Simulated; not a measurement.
# Cu4Sb4Se8, r2SCAN: a self-consistent calculation at fixed positions

Program: an electronic-structure code (development build), plane waves with its own PAW datasets. The cell is a known structure type with other elements put in, then strained and with its atoms displaced. It was generated, and needn't be a real material.

## Input

Lengths are in Å, energies in eV and positions fractional. Keys for the starting density, mixing and convergence are left out.

```yaml
crystal:
  lattice:
    - [6.40716, 0.228714, 0.13304]
    - [0.14405, 4.035277, 0.097465]
    - [0.320112, 0.372346, 14.883601]
  atoms:
    - { symbol: Cu, position: [0.753963, 0.747293, 0.171662] }
    - { symbol: Cu, position: [0.73722, 0.238816, 0.679215] }
    - { symbol: Cu, position: [0.252316, 0.740005, 0.322956] }
    - { symbol: Cu, position: [0.253893, 0.269709, 0.824283] }
    - { symbol: Sb, position: [0.232804, 0.245134, 0.063483] }
    - { symbol: Sb, position: [0.265379, 0.758227, 0.558106] }
    - { symbol: Sb, position: [0.732525, 0.260719, 0.439193] }
    - { symbol: Sb, position: [0.776011, 0.753314, 0.935386] }
    - { symbol: Se, position: [0.620788, 0.271632, 0.091241] }
    - { symbol: Se, position: [0.873466, 0.740102, 0.593907] }
    - { symbol: Se, position: [0.135998, 0.254024, 0.398897] }
    - { symbol: Se, position: [0.379056, 0.742797, 0.906302] }
    - { symbol: Se, position: [0.123736, 0.749497, 0.172049] }
    - { symbol: Se, position: [0.385414, 0.272318, 0.676053] }
    - { symbol: Se, position: [0.622038, 0.760531, 0.328666] }
    - { symbol: Se, position: [0.866912, 0.25872, 0.823497] }
kpoints:
  mp_grid: { grid: [3, 5, 2], shift: [0.0, 0.5, 0.5] }
magnetization:
  spin_polarized: false
scf:
  occupations: { method: gaussian, width: 0.0237 }
  lower_state_search: "off"
hamiltonian:
  pseudopotentials: { kind: paw }
  xc: r2scan
basis:
  ecutwfc: 500
```

## Result

- Free energy: -96349.7546 eV per cell, -6021.8597 eV per atom (its zero depends on the PAW datasets)
- Energy extrapolated to zero smearing: -96349.7546 eV per cell
- Valence electrons: 264
- k-points at the start of the run: 15
- Spin: not polarised

Electrons near each atom are the smooth valence density's integral over a sphere (radii in Å: Cu 1.40, Sb 1.40, Se 1.40). The spheres may overlap, only waves up to 11 Å⁻¹ are summed, and the values aren't ionic charges.

| Atom | Electrons |
|---|---|
| Cu 1 | 18.51 |
| Cu 2 | 18.69 |
| Cu 3 | 18.62 |
| Cu 4 | 18.53 |
| Sb 5 | 12.99 |
| Sb 6 | 12.91 |
| Sb 7 | 12.93 |
| Sb 8 | 12.96 |
| Se 9 | 15.09 |
| Se 10 | 15.09 |
| Se 11 | 15.09 |
| Se 12 | 15.07 |
| Se 13 | 15.14 |
| Se 14 | 15.15 |
| Se 15 | 15.10 |
| Se 16 | 15.14 |

Long-wave Fourier components of the smooth valence density, as the integral over the cell of the density times exp(-iG·r), in electrons:

| h k l | d, Å | Re | Im |
|---|---|---|---|
| 0 0 1 | 14.861 | 1.08 | 0.24 |
| 0 0 2 | 7.431 | -17.3 | 0.90 |
| 1 0 0 | 6.391 | -3.52 | 0.29 |
| 1 0 1 | 5.958 | -11.7 | -2.15 |
| 1 0 -1 | 5.788 | -4.74 | 2.96 |
| 0 0 3 | 4.954 | 0.23 | -4.11 |
| 1 0 2 | 4.943 | 27.2 | -0.38 |
| 1 0 -2 | 4.753 | -26.3 | 0.87 |
| 0 1 0 | 4.024 | -6.86 | 0.34 |
| 1 0 3 | 3.993 | -25.8 | 1.27 |
| 0 1 1 | 3.931 | 56.4 | -1.98 |
| 1 0 -3 | 3.842 | -28.7 | -3.11 |
| 0 1 -1 | 3.839 | -58.8 | 1.42 |
| 0 0 4 | 3.715 | -69.0 | -2.48 |

This state isn't known to be the ground state.
